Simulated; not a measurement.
# Se8Rb2Eu2, r2SCAN: a self-consistent calculation at fixed positions

Program: an electronic-structure code (development build), plane waves with its own PAW datasets. The cell is a known structure type with other elements put in, at an estimated volume. It was generated, and needn't be a real material.

## Input

Lengths are in Å, energies in eV and positions fractional. Keys for the starting density, mixing and convergence are left out.

```yaml
crystal:
  lattice:
    - [6.630803, 0.0, 0.0]
    - [0.0, 6.630803, 0.0]
    - [0.0, 0.0, 8.701255]
  atoms:
    - { symbol: Se, position: [0.60675, 0.10675, 0.29696] }
    - { symbol: Se, position: [0.39325, 0.60675, 0.29696] }
    - { symbol: Se, position: [0.89325, 0.39325, 0.29696] }
    - { symbol: Se, position: [0.10675, 0.89325, 0.29696] }
    - { symbol: Se, position: [0.60675, 0.39325, 0.70304] }
    - { symbol: Se, position: [0.39325, 0.89325, 0.70304] }
    - { symbol: Se, position: [0.89325, 0.10675, 0.70304] }
    - { symbol: Se, position: [0.10675, 0.60675, 0.70304] }
    - { symbol: Rb, position: [0.25, 0.25, 0.0] }
    - { symbol: Rb, position: [0.75, 0.75, 0.0] }
    - { symbol: Eu, position: [0.25, 0.25, 0.5] }
    - { symbol: Eu, position: [0.75, 0.75, 0.5] }
kpoints:
  mp_grid: { grid: [3, 3, 2], shift: [0.5, 0.5, 0.0] }
magnetization:
  spin_polarized: false
scf:
  occupations: { method: fermi_dirac }
  lower_state_search: standard
hamiltonian:
  pseudopotentials: { kind: paw }
  xc: r2scan
basis:
  ecutwfc: 500
```

## Result

- Free energy: -67941.0517 eV per cell, -5661.7543 eV per atom (its zero depends on the PAW datasets)
- Energy extrapolated to zero smearing: -67941.0162 eV per cell
- Valence electrons: 180
- k-points at the start of the run: 10 (the crystal's symmetry wasn't imposed)
- Spin: not polarised

Electrons near each atom are the smooth valence density's integral over a sphere (radii in Å: Se 1.40, Rb 1.40, Eu 1.40). The spheres may overlap, only waves up to 11 Å⁻¹ are summed, and the values aren't ionic charges.

| Atom | Electrons |
|---|---|
| Se 1 | 14.86 |
| Se 2 | 14.86 |
| Se 3 | 14.86 |
| Se 4 | 14.86 |
| Se 5 | 14.86 |
| Se 6 | 14.86 |
| Se 7 | 14.86 |
| Se 8 | 14.86 |
| Rb 9 | 7.47 |
| Rb 10 | 7.47 |
| Eu 11 | 14.56 |
| Eu 12 | 14.56 |

Long-wave Fourier components of the smooth valence density, as its integral over the cell times exp(-iG·r), in electrons:

| h k l | d, Å | Re | Im |
|---|---|---|---|
| 0 0 1 | 8.701 | -50.5 | 0.00 |
| 1 1 0 | 4.689 | 3.47 | 0.00 |
| 1 -1 0 | 4.689 | -3.47 | 0.00 |
| 0 0 2 | 4.351 | -50.5 | 0.00 |
| 1 1 1 | 4.128 | 1.02 | 0.00 |
| 1 1 -1 | 4.128 | 1.02 | 0.00 |
| 1 -1 1 | 4.128 | -1.02 | 0.00 |
| 1 -1 -1 | 4.128 | -1.02 | 0.00 |
| 0 2 0 | 3.315 | -8.89 | 0.00 |
| 2 0 0 | 3.315 | -8.89 | 0.00 |
| 1 1 2 | 3.189 | -57.7 | 0.00 |
| 1 1 -2 | 3.189 | -57.7 | 0.00 |
| 1 -1 2 | 3.189 | 57.7 | 0.00 |
| 1 -1 -2 | 3.189 | 57.7 | 0.00 |

This state isn't known to be the ground state.
